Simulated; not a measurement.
# F6KRb2Bi, LDA: a self-consistent calculation at fixed positions

Program: an electronic-structure code (development build), plane waves with its own PAW datasets. The cell is strained, with displaced atoms. It was generated, and needn't be a real material.

## Input

Lengths are in Å, energies in eV and positions fractional. Keys for the starting density, mixing and convergence are left out.

```yaml
crystal:
  lattice:
    - [0.083324, 4.647196, 4.697365]
    - [4.585325, 0.101965, 4.678724]
    - [4.620369, 4.663599, 0.066921]
  atoms:
    - { symbol: F, position: [0.78532, 0.182989, 0.247831] }
    - { symbol: F, position: [0.244588, 0.759271, 0.219091] }
    - { symbol: F, position: [0.194762, 0.807991, 0.748776] }
    - { symbol: F, position: [0.702016, 0.229605, 0.816094] }
    - { symbol: F, position: [0.258165, 0.226635, 0.768683] }
    - { symbol: F, position: [0.744418, 0.783803, 0.233014] }
    - { symbol: K, position: [0.487892, 0.523751, 0.478786] }
    - { symbol: Rb, position: [0.247533, 0.226861, 0.23493] }
    - { symbol: Rb, position: [0.732238, 0.773165, 0.724574] }
    - { symbol: Bi, position: [0.987367, 0.046929, 0.965347] }
kpoints:
  mp_grid: { grid: [4, 4, 4], shift: [0.5, 0.5, 0.5] }
magnetization:
  spin_polarized: false
scf:
  occupations: { method: fermi_dirac }
  lower_state_search: "off"
hamiltonian:
  pseudopotentials: { kind: paw }
  xc: lda
basis:
  ecutwfc: 420
```

## Result

- Free energy: -24694.4991 eV per cell, -2469.4499 eV per atom (its zero depends on the PAW datasets)
- Energy extrapolated to zero smearing: -24694.4991 eV per cell
- Valence electrons: 84
- k-points at the start of the run: 32
- Spin: not polarised

Electrons near each atom are the smooth valence density's integral over a sphere (radii in Å: F 0.96, K 1.40, Rb 1.40, Bi 1.40). The spheres may overlap, only waves up to 11 Å⁻¹ are summed, and the values aren't ionic charges.

| Atom | Electrons |
|---|---|
| F 1 | 6.75 |
| F 2 | 6.66 |
| F 3 | 6.70 |
| F 4 | 6.71 |
| F 5 | 6.69 |
| F 6 | 6.65 |
| K 7 | 7.97 |
| Rb 8 | 7.42 |
| Rb 9 | 7.42 |
| Bi 10 | 13.09 |

Long-wave Fourier components of the smooth valence density, as its integral over the cell times exp(-iG·r), in electrons:

| h k l | d, Å | Re | Im |
|---|---|---|---|
| 1 1 1 | 5.416 | 6.39 | -0.32 |
| 0 0 1 | 5.313 | 9.23 | 0.99 |
| 1 0 0 | 5.286 | 5.09 | 0.21 |
| 0 1 0 | 5.258 | 14.6 | -2.06 |
| 1 1 0 | 4.654 | 17.4 | 0.64 |
| 1 0 1 | 4.603 | 17.3 | 2.22 |
| 0 1 1 | 4.560 | 19.0 | -4.37 |
| 2 1 1 | 3.303 | 11.5 | 3.30 |
| 1 1 2 | 3.282 | 11.9 | 4.14 |
| 1 2 1 | 3.274 | 12.7 | -0.18 |
| 0 1 -1 | 3.243 | 10.6 | -7.88 |
| 1 0 -1 | 3.241 | 10.5 | 0.22 |
| 1 -1 0 | 3.199 | 12.8 | 3.26 |
| 2 2 1 | 2.827 | 2.70 | -1.10 |

This state isn't known to be the ground state.
